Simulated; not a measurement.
# Li2P2H4O4, r2SCAN: a self-consistent calculation at fixed positions

Program: an electronic-structure code (development build), plane waves with its own PAW datasets. The cell is a slab in vacuum. It was generated, and needn't be a real material.

## Input

Lengths are in Å, energies in eV and positions fractional. Keys for the starting density, mixing and convergence are left out.

```yaml
crystal:
  lattice:
    - [5.473423, 0.0, 0.0]
    - [-2.724934, -4.589236, 0.0]
    - [0.0, 0.0, 18.438748]
  atoms:
    - { symbol: Li, position: [0.144096, 0.331478, 0.114291] }
    - { symbol: Li, position: [0.12733, 0.827381, 0.110172] }
    - { symbol: P, position: [0.645714, 0.811599, 0.024268] }
    - { symbol: P, position: [0.626271, 0.33725, 0.204915] }
    - { symbol: H, position: [0.054129, 0.890575, 0.306128] }
    - { symbol: H, position: [0.59193, 0.166599, 0.250008] }
    - { symbol: H, position: [0.599377, 0.51883, 0.249506] }
    - { symbol: H, position: [0.040559, 0.244283, 0.30334] }
    - { symbol: O, position: [0.903172, 0.947704, 0.063285] }
    - { symbol: O, position: [0.351728, 0.19865, 0.166342] }
    - { symbol: O, position: [0.347864, 0.68989, 0.059978] }
    - { symbol: O, position: [0.895998, 0.476481, 0.166297] }
kpoints:
  mp_grid: { grid: [4, 4, 1], shift: [0.5, 0.0, 0.0] }
magnetization:
  spin_polarized: false
scf:
  occupations: { method: gaussian, width: 0.0521 }
  lower_state_search: "off"
hamiltonian:
  pseudopotentials: { kind: paw }
  xc: r2scan
basis:
  ecutwfc: 500
```

## Result

- Free energy: -4266.3712 eV per cell, -355.5309 eV per atom (its zero depends on the PAW datasets)
- Energy extrapolated to zero smearing: -4266.3712 eV per cell
- Valence electrons: 44
- k-points at the start of the run: 8
- Spin: not polarised

Electrons near each atom are the smooth valence density's integral over a sphere (radii in Å: Li 1.40, P 1.39, H 0.66, O 0.95). The spheres may overlap, only waves up to 11 Å⁻¹ are summed, and the values aren't ionic charges.

| Atom | Electrons |
|---|---|
| Li 1 | 3.48 |
| Li 2 | 3.70 |
| P 3 | 7.42 |
| P 4 | 8.71 |
| H 5 | 0.40 |
| H 6 | 1.01 |
| H 7 | 0.86 |
| H 8 | 0.40 |
| O 9 | 6.03 |
| O 10 | 5.99 |
| O 11 | 5.85 |
| O 12 | 5.99 |

Long-wave Fourier components of the smooth valence density, as its integral over the cell times exp(-iG·r), in electrons:

| h k l | d, Å | Re | Im |
|---|---|---|---|
| 0 0 1 | 18.439 | 27.0 | -27.8 |
| 0 0 2 | 9.219 | 0.55 | -26.3 |
| 0 0 3 | 6.146 | -7.50 | -11.1 |
| 1 0 0 | 4.706 | 1.44 | -0.79 |
| 1 -1 0 | 4.696 | 2.39 | -2.15 |
| 0 0 4 | 4.610 | -3.76 | -3.13 |
| 0 1 0 | 4.589 | -0.72 | 0.18 |
| 1 0 1 | 4.560 | 0.40 | -2.49 |
| 1 0 -1 | 4.560 | 1.80 | -0.22 |
| 1 -1 1 | 4.551 | -4.63 | 3.82 |
| 1 -1 -1 | 4.551 | 9.41 | 3.54 |
| 0 1 1 | 4.453 | -4.18 | 8.49 |
| 0 1 -1 | 4.453 | 6.97 | 2.50 |
| 1 0 2 | 4.192 | -2.06 | -3.63 |

This state isn't known to be the ground state.
